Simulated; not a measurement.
# Pt5AsZn, PBE: a self-consistent calculation at fixed positions

Program: an electronic-structure code (development build), plane waves with its own PAW datasets. The cell is a known structure type with other elements put in, then strained and with its atoms displaced. It was generated, and needn't be a real material.

## Input

Lengths are in Å, energies in eV and positions fractional. Keys for the starting density, mixing and convergence are left out.

```yaml
crystal:
  lattice:
    - [3.922023, -0.060629, 0.00806]
    - [-0.060629, 3.850992, -0.059326]
    - [0.014541, -0.107035, 7.297216]
  atoms:
    - { symbol: Pt, position: [0.997965, 0.513399, 0.281215] }
    - { symbol: Pt, position: [0.516575, 0.010908, 0.287467] }
    - { symbol: Pt, position: [0.997077, 0.513935, 0.721823] }
    - { symbol: Pt, position: [0.47203, 0.006744, 0.700634] }
    - { symbol: Pt, position: [0.997117, 0.997991, 0.000431] }
    - { symbol: As, position: [0.979703, 0.006834, 0.490334] }
    - { symbol: Zn, position: [0.489926, 0.522382, 0.998542] }
kpoints:
  mp_grid: { grid: [5, 5, 3], shift: [0.0, 0.0, 0.5] }
magnetization:
  spin_polarized: false
scf:
  occupations: { method: gaussian, width: 0.1446 }
  lower_state_search: "off"
hamiltonian:
  pseudopotentials: { kind: paw }
  xc: pbe
basis:
  ecutwfc: 420
```

## Result

- Free energy: -70791.8731 eV per cell, -10113.1247 eV per atom (its zero depends on the PAW datasets)
- Energy extrapolated to zero smearing: -70791.8563 eV per cell
- Valence electrons: 117
- k-points at the start of the run: 38
- Spin: not polarised

Electrons near each atom are the smooth valence density's integral over a sphere (radii in Å: Pt 1.40, As 1.40, Zn 1.40). The spheres may overlap, only waves up to 11 Å⁻¹ are summed, and the values aren't ionic charges.

| Atom | Electrons |
|---|---|
| Pt 1 | 17.17 |
| Pt 2 | 17.16 |
| Pt 3 | 17.10 |
| Pt 4 | 17.09 |
| Pt 5 | 16.98 |
| As 6 | 14.84 |
| Zn 7 | 11.32 |

Long-wave Fourier components of the smooth valence density, as its integral over the cell times exp(-iG·r), in electrons:

| h k l | d, Å | Re | Im |
|---|---|---|---|
| 0 0 1 | 7.295 | -1.13 | -1.04 |
| 1 0 0 | 3.921 | 15.4 | 0.58 |
| 0 1 0 | 3.848 | 15.1 | 1.82 |
| 0 0 2 | 3.647 | -12.1 | 0.30 |
| 1 0 1 | 3.458 | -2.25 | -1.81 |
| 1 0 -1 | 3.449 | -8.86 | -1.08 |
| 0 1 -1 | 3.447 | -9.18 | 2.89 |
| 0 1 1 | 3.362 | -9.90 | 0.81 |
| 1 -1 0 | 2.790 | -12.7 | -0.56 |
| 1 1 0 | 2.705 | -11.8 | 2.25 |
| 0 1 -2 | 2.688 | 12.5 | 0.88 |
| 1 0 2 | 2.675 | 7.63 | 3.46 |
| 1 0 -2 | 2.666 | 10.7 | -1.41 |
| 1 -1 1 | 2.627 | 19.0 | 0.85 |

This state isn't known to be the ground state.
